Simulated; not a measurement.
# Sn2Ba2Zn2, PBE: a self-consistent calculation at fixed positions

Program: an electronic-structure code (development build), plane waves with its own PAW datasets. The cell is disordered. It was generated, and needn't be a real material.

## Input

Lengths are in Å, energies in eV and positions fractional. Keys for the starting density, mixing and convergence are left out.

```yaml
crystal:
  lattice:
    - [6.037417, 1.68725, -0.139227]
    - [-1.101082, 5.141551, -0.56591]
    - [0.756643, 1.722736, 5.5902]
  atoms:
    - { symbol: Sn, position: [0.173871, 0.265161, 0.611051] }
    - { symbol: Sn, position: [0.78611, 0.02872, 0.749801] }
    - { symbol: Ba, position: [0.474755, 0.535996, 0.88352] }
    - { symbol: Ba, position: [0.557102, 0.955858, 0.305187] }
    - { symbol: Zn, position: [0.959018, 0.47022, 0.058273] }
    - { symbol: Zn, position: [0.013378, 0.722065, 0.418575] }
kpoints:
  mp_grid: { grid: [3, 4, 3], shift: [0.0, 0.5, 0.0] }
magnetization:
  spin_polarized: false
scf:
  occupations: { method: fermi_dirac }
  lower_state_search: "off"
hamiltonian:
  pseudopotentials: { kind: paw }
  xc: pbe
basis:
  ecutwfc: 420
```

## Result

- Free energy: -30585.4110 eV per cell, -5097.5685 eV per atom (its zero depends on the PAW datasets)
- Energy extrapolated to zero smearing: -30585.3479 eV per cell
- Valence electrons: 72
- k-points at the start of the run: 18
- Spin: not polarised

Electrons near each atom are the smooth valence density's integral over a sphere (radii in Å: Sn 1.40, Ba 1.40, Zn 1.40). The spheres may overlap, only waves up to 11 Å⁻¹ are summed, and the values aren't ionic charges.

| Atom | Electrons |
|---|---|
| Sn 1 | 12.30 |
| Sn 2 | 12.33 |
| Ba 3 | 7.44 |
| Ba 4 | 7.45 |
| Zn 5 | 10.98 |
| Zn 6 | 11.08 |

Long-wave Fourier components of the smooth valence density, as the integral over the cell of the density times exp(-iG·r), in electrons:

| h k l | d, Å | Re | Im |
|---|---|---|---|
| 1 0 0 | 6.163 | 15.4 | 4.41 |
| 0 0 1 | 5.738 | -5.55 | 8.44 |
| 0 1 0 | 5.220 | -2.00 | -1.80 |
| 1 0 1 | 4.618 | -7.18 | 7.59 |
| 0 1 1 | 4.179 | 0.65 | 3.56 |
| 1 1 0 | 4.057 | -15.2 | 11.2 |
| 1 -1 0 | 3.914 | -2.55 | 10.2 |
| 1 0 -1 | 3.877 | -3.85 | 10.3 |
| 1 1 1 | 3.740 | 1.98 | -0.45 |
| 0 1 -1 | 3.606 | -23.2 | -7.65 |
| 1 -1 1 | 3.233 | -22.9 | 18.1 |
| 1 -1 -1 | 3.233 | 6.83 | -11.0 |
| 2 0 0 | 3.081 | 9.39 | -1.69 |
| 1 1 -1 | 3.005 | 5.47 | -15.5 |

This state isn't known to be the ground state.
